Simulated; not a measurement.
# Mn4Si4Lu4, PBE: a self-consistent calculation at fixed positions

Program: an electronic-structure code (development build), plane waves with its own PAW datasets. The cell is a known structure type with other elements put in, then strained and with its atoms displaced. It was generated, and needn't be a real material.

## Input

Lengths are in Å, energies in eV and positions fractional. Keys for the starting density, mixing and convergence are left out.

```yaml
crystal:
  lattice:
    - [6.990932, 0.065882, 0.00167]
    - [0.03847, 4.14075, 0.057517]
    - [0.001932, 0.113937, 7.946044]
  atoms:
    - { symbol: Mn, position: [0.097283, 0.295121, 0.06706] }
    - { symbol: Mn, position: [0.39065, 0.748535, 0.569537] }
    - { symbol: Mn, position: [0.613603, 0.25798, 0.41998] }
    - { symbol: Mn, position: [0.879838, 0.710045, 0.92747] }
    - { symbol: Si, position: [0.256644, 0.267141, 0.365106] }
    - { symbol: Si, position: [0.225117, 0.777637, 0.854439] }
    - { symbol: Si, position: [0.732346, 0.194546, 0.125683] }
    - { symbol: Si, position: [0.676676, 0.815247, 0.615254] }
    - { symbol: Lu, position: [0.015659, 0.237137, 0.679027] }
    - { symbol: Lu, position: [0.464837, 0.726532, 0.172703] }
    - { symbol: Lu, position: [0.512339, 0.182764, 0.812995] }
    - { symbol: Lu, position: [0.983533, 0.753239, 0.307477] }
kpoints:
  mp_grid: { grid: [3, 4, 3], shift: [0.5, 0.5, 0.5] }
magnetization:
  spin_polarized: false
scf:
  occupations: { method: fermi_dirac }
  lower_state_search: "off"
hamiltonian:
  pseudopotentials: { kind: paw }
  xc: pbe
basis:
  ecutwfc: 420
```

## Result

- Free energy: -77069.4216 eV per cell, -6422.4518 eV per atom (its zero depends on the PAW datasets)
- Energy extrapolated to zero smearing: -77069.1210 eV per cell
- Valence electrons: 176
- k-points at the start of the run: 18
- Spin: not polarised

Electrons near each atom are the smooth valence density's integral over a sphere (radii in Å: Mn 1.40, Si 1.40, Lu 1.40). The spheres may overlap, only waves up to 11 Å⁻¹ are summed, and the values aren't ionic charges.

| Atom | Electrons |
|---|---|
| Mn 1 | 14.38 |
| Mn 2 | 14.69 |
| Mn 3 | 14.46 |
| Mn 4 | 14.35 |
| Si 5 | 3.40 |
| Si 6 | 3.45 |
| Si 7 | 3.40 |
| Si 8 | 3.82 |
| Lu 9 | 22.85 |
| Lu 10 | 22.91 |
| Lu 11 | 23.03 |
| Lu 12 | 22.89 |

Long-wave Fourier components of the smooth valence density, as the integral over the cell of the density times exp(-iG·r), in electrons:

| h k l | d, Å | Re | Im |
|---|---|---|---|
| 0 0 1 | 7.944 | 1.66 | -0.29 |
| 1 0 0 | 6.990 | -0.83 | -1.62 |
| 1 0 1 | 5.248 | 1.73 | -1.83 |
| 1 0 -1 | 5.247 | 3.13 | 1.88 |
| 0 1 0 | 4.139 | 1.89 | 1.66 |
| 0 0 2 | 3.972 | -23.3 | -3.17 |
| 0 1 1 | 3.714 | 38.9 | 14.6 |
| 0 1 -1 | 3.629 | -46.4 | -8.51 |
| 1 1 0 | 3.591 | -5.05 | -0.56 |
| 1 -1 0 | 3.533 | -10.3 | 4.10 |
| 2 0 0 | 3.495 | 74.7 | 3.77 |
| 1 0 2 | 3.453 | -25.1 | 1.34 |
| 1 0 -2 | 3.453 | 22.4 | 1.72 |
| 1 1 1 | 3.303 | -18.9 | -11.1 |

This state isn't known to be the ground state. Spin polarisation was switched off, and a magnetic state may lie much lower.
